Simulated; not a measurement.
# Nb4S8, a composed functional: a self-consistent calculation at fixed positions

Program: an electronic-structure code (development build), plane waves with its own PAW datasets. The cell is a known structure type with other elements put in, at an estimated volume. It was generated, and needn't be a real material.

## Input

Lengths are in Å, energies in eV and positions fractional. Keys for the starting density, mixing and convergence are left out.

```yaml
crystal:
  lattice:
    - [6.71447156, 0.0, 0.0]
    - [0.0, 3.94811287, 0.0]
    - [0.0, 0.0, 7.95998045]
  atoms:
    - { symbol: Nb, position: [0.24745, 0.25, 0.11982] }
    - { symbol: Nb, position: [0.25255, 0.75, 0.61982] }
    - { symbol: Nb, position: [0.74745, 0.25, 0.38018] }
    - { symbol: Nb, position: [0.75255, 0.75, 0.88018] }
    - { symbol: S, position: [0.8597, 0.25, 0.0698] }
    - { symbol: S, position: [0.6403, 0.75, 0.5698] }
    - { symbol: S, position: [0.3597, 0.25, 0.4302] }
    - { symbol: S, position: [0.1403, 0.75, 0.9302] }
    - { symbol: S, position: [0.9703, 0.25, 0.6662] }
    - { symbol: S, position: [0.5297, 0.75, 0.1662] }
    - { symbol: S, position: [0.4703, 0.25, 0.8338] }
    - { symbol: S, position: [0.0297, 0.75, 0.3338] }
kpoints:
  mp_grid: { grid: [3, 5, 3], shift: [0.0, 0.0, 0.0] }
magnetization:
  spin_polarized: false
scf:
  occupations: { method: fermi_dirac }
  lower_state_search: "off"
hamiltonian:
  pseudopotentials: { kind: paw }
  xc: { exchange: r2scan, correlation: pbe }
basis:
  ecutwfc: 500
```

## Result

- Free energy: -25508.9697 eV per cell, -2125.7475 eV per atom (its zero depends on the PAW datasets)
- Energy extrapolated to zero smearing: -25508.7717 eV per cell
- Valence electrons: 100
- k-points at the start of the run: 12
- Spin: not polarised

Electrons near each atom are the smooth valence density's integral over a sphere (radii in Å: Nb 1.40, S 1.32). The spheres may overlap, only waves up to 11 Å⁻¹ are summed, and the values aren't ionic charges.

| Atom | Electrons |
|---|---|
| Nb 1 | 11.04 |
| Nb 2 | 11.04 |
| Nb 3 | 11.04 |
| Nb 4 | 11.04 |
| S 5 | 5.50 |
| S 6 | 5.50 |
| S 7 | 5.50 |
| S 8 | 5.50 |
| S 9 | 5.34 |
| S 10 | 5.34 |
| S 11 | 5.34 |
| S 12 | 5.34 |

Long-wave Fourier components of the smooth valence density, as the integral over the cell of the density times exp(-iG·r), in electrons:

| h k l | d, Å | Re | Im |
|---|---|---|---|
| 1 0 1 | 5.132 | 1.93 | 0.00 |
| 1 0 -1 | 5.132 | 1.93 | 0.00 |
| 0 0 2 | 3.980 | 4.63 | 0.00 |
| 0 1 1 | 3.537 | -15.5 | 0.00 |
| 0 1 -1 | 3.537 | 15.5 | 0.00 |
| 1 0 2 | 3.424 | -20.7 | 0.00 |
| 1 0 -2 | 3.424 | 20.7 | 0.00 |
| 2 0 0 | 3.357 | -20.6 | 0.00 |
| 1 1 1 | 3.129 | -13.6 | 0.00 |
| 1 1 -1 | 3.129 | -13.6 | 0.00 |
| 1 -1 1 | 3.129 | 13.6 | 0.00 |
| 1 -1 -1 | 3.129 | 13.6 | 0.00 |
| 2 0 1 | 3.093 | 0.55 | 0.00 |
| 2 0 -1 | 3.093 | -0.55 | 0.00 |

This state isn't known to be the ground state.
